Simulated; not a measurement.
# BaTiO3, HSE06: a self-consistent calculation at fixed positions

Program: an electronic-structure code (development build), plane waves with its own PAW datasets. The cell matches entry 9016152 of the Crystallography Open Database, at 1.018 times its volume per atom.

## Input

Lengths are in Å, energies in eV and positions fractional. Keys for the starting density, mixing and convergence are left out.

```yaml
crystal:
  lattice:
    - [4.02820653, 0.0, 0.0]
    - [0.01145829, 4.02818641, 0.0]
    - [0.01145829, 0.01142811, 4.02817635]
  atoms:
    - { symbol: Ba, position: [0.0, 0.0, 0.0] }
    - { symbol: Ti, position: [0.4845, 0.4845, 0.4845], spin: 1.0 }
    - { symbol: O, position: [0.5086, 0.5086, 0.0175] }
    - { symbol: O, position: [0.0175, 0.5086, 0.5086] }
    - { symbol: O, position: [0.5086, 0.0175, 0.5086] }
kpoints:
  mp_grid: { grid: [3, 3, 3], shift: [0, 0, 0] }
magnetization:
  spin_polarized: true
scf:
  occupations: { method: fermi_dirac }
hamiltonian:
  pseudopotentials: { kind: paw }
  xc: hse06
basis:
  ecutwfc: 420
```

## Result

The hybrid ran on the mesh above. Its free energy and density were then corrected to a 5×5×5 mesh, by adding the change that a PBE run showed between the two meshes.

- Free energy: -10163.4966 eV per cell, -2032.6993 eV per atom (its zero depends on the PAW datasets)
- Valence electrons: 40
- k-points at the start of the run: 6
- Spin: collinear, with every site's spin moment under 0.01 μB

Electrons near each atom are the smooth valence density's integral over a sphere (radii in Å: Ba 1.40, Ti 1.40, O 0.95). The spheres may overlap, only waves up to 11 Å⁻¹ are summed, and the values aren't ionic charges.

| Atom | Electrons |
|---|---|
| Ba 1 | 7.42 |
| Ti 2 | 11.75 |
| O 3 | 5.75 |
| O 4 | 5.75 |
| O 5 | 5.75 |

Long-wave Fourier components of the smooth valence density, as its integral over the cell times exp(-iG·r), in electrons:

| h k l | d, Å | Re | Im |
|---|---|---|---|
| 0 0 1 | 4.028 | -8.48 | -0.87 |
| 0 1 0 | 4.028 | -8.48 | -0.87 |
| 1 0 0 | 4.028 | -8.48 | -0.87 |
| 0 1 1 | 2.852 | 5.47 | 2.34 |
| 1 0 1 | 2.852 | 5.47 | 2.34 |
| 1 1 0 | 2.852 | 5.47 | 2.34 |
| 0 1 -1 | 2.844 | 5.49 | 0.00 |
| 1 0 -1 | 2.844 | 5.49 | 0.00 |
| 1 -1 0 | 2.844 | 5.49 | 0.00 |
| 1 1 1 | 2.332 | 7.23 | -4.10 |
| 1 1 -1 | 2.324 | 7.19 | -1.37 |
| 1 -1 1 | 2.324 | 7.19 | -1.37 |
| 1 -1 -1 | 2.324 | 7.19 | 1.37 |
| 0 0 2 | 2.014 | 14.8 | -0.44 |

This state isn't known to be the ground state. A hybrid can settle in a wrong state on a partly filled d or f shell, so these values are doubtful.
